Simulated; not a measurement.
# AlNa3Br6, HSE06: a self-consistent calculation at fixed positions

Program: an electronic-structure code (development build), plane waves with its own PAW datasets. The cell is a known structure type with other elements put in, then strained and with its atoms displaced. It was generated, and needn't be a real material.

## Input

Lengths are in Å, energies in eV and positions fractional. Keys for the starting density, mixing and convergence are left out.

```yaml
crystal:
  lattice:
    - [0.087217, 6.788043, 0.161574]
    - [3.183013, -3.236064, 4.747316]
    - [3.622835, 3.323374, -4.996795]
  atoms:
    - { symbol: Al, position: [0.00804, 0.004745, 0.99257] }
    - { symbol: Na, position: [0.502076, 0.491111, 0.494444] }
    - { symbol: Na, position: [0.749852, 0.248612, 0.74617] }
    - { symbol: Na, position: [0.239857, 0.745047, 0.249022] }
    - { symbol: Br, position: [0.234323, 0.218444, 0.773398] }
    - { symbol: Br, position: [0.779137, 0.773824, 0.223572] }
    - { symbol: Br, position: [0.216544, 0.225425, 0.21971] }
    - { symbol: Br, position: [0.784724, 0.766915, 0.770418] }
    - { symbol: Br, position: [0.792833, 0.228304, 0.217937] }
    - { symbol: Br, position: [0.221695, 0.767161, 0.760239] }
kpoints:
  mp_grid: { grid: [2, 2, 2], shift: [0, 0, 0] }
magnetization:
  spin_polarized: false
scf:
  occupations: { method: fermi_dirac, width: 0.019 }
hamiltonian:
  pseudopotentials: { kind: paw }
  xc: hse06
basis:
  ecutwfc: 420
```

## Result

The hybrid ran on the mesh above. Its free energy and density were then corrected to a 3×4×3 mesh, by adding the change that a PBE run showed between the two meshes.

- Free energy: -21715.7372 eV per cell, -2171.5737 eV per atom (its zero depends on the PAW datasets)
- Valence electrons: 72
- k-points at the start of the run: 8
- Spin: not polarised

Electrons near each atom are the smooth valence density's integral over a sphere (radii in Å: Al 1.40, Na 1.40, Br 1.40). The spheres may overlap, only waves up to 11 Å⁻¹ are summed, and the values aren't ionic charges.

| Atom | Electrons |
|---|---|
| Al 1 | 4.13 |
| Na 2 | 8.45 |
| Na 3 | 8.08 |
| Na 4 | 8.08 |
| Br 5 | 6.39 |
| Br 6 | 6.32 |
| Br 7 | 6.41 |
| Br 8 | 6.37 |
| Br 9 | 6.44 |
| Br 10 | 6.41 |

Long-wave Fourier components of the smooth valence density, as its integral over the cell times exp(-iG·r), in electrons:

| h k l | d, Å | Re | Im |
|---|---|---|---|
| 0 0 1 | 5.797 | -1.27 | -0.03 |
| 1 0 0 | 5.721 | 0.72 | -0.15 |
| 1 -1 1 | 5.468 | 0.57 | 0.19 |
| 0 1 0 | 5.414 | -1.79 | -0.37 |
| 0 1 -1 | 4.939 | 4.74 | -0.82 |
| 1 0 1 | 4.867 | 4.79 | -0.93 |
| 1 -1 0 | 4.732 | 4.42 | -1.12 |
| 1 0 -1 | 3.571 | 15.1 | 0.76 |
| 1 -1 2 | 3.498 | 15.3 | 1.34 |
| 1 1 0 | 3.436 | 15.0 | 0.72 |
| 0 1 1 | 3.395 | 14.8 | 0.40 |
| 2 -1 1 | 3.390 | 15.6 | 0.05 |
| 1 -2 1 | 3.281 | 15.1 | -0.04 |
| 0 1 -2 | 3.051 | -6.50 | -0.15 |

This state isn't known to be the ground state.
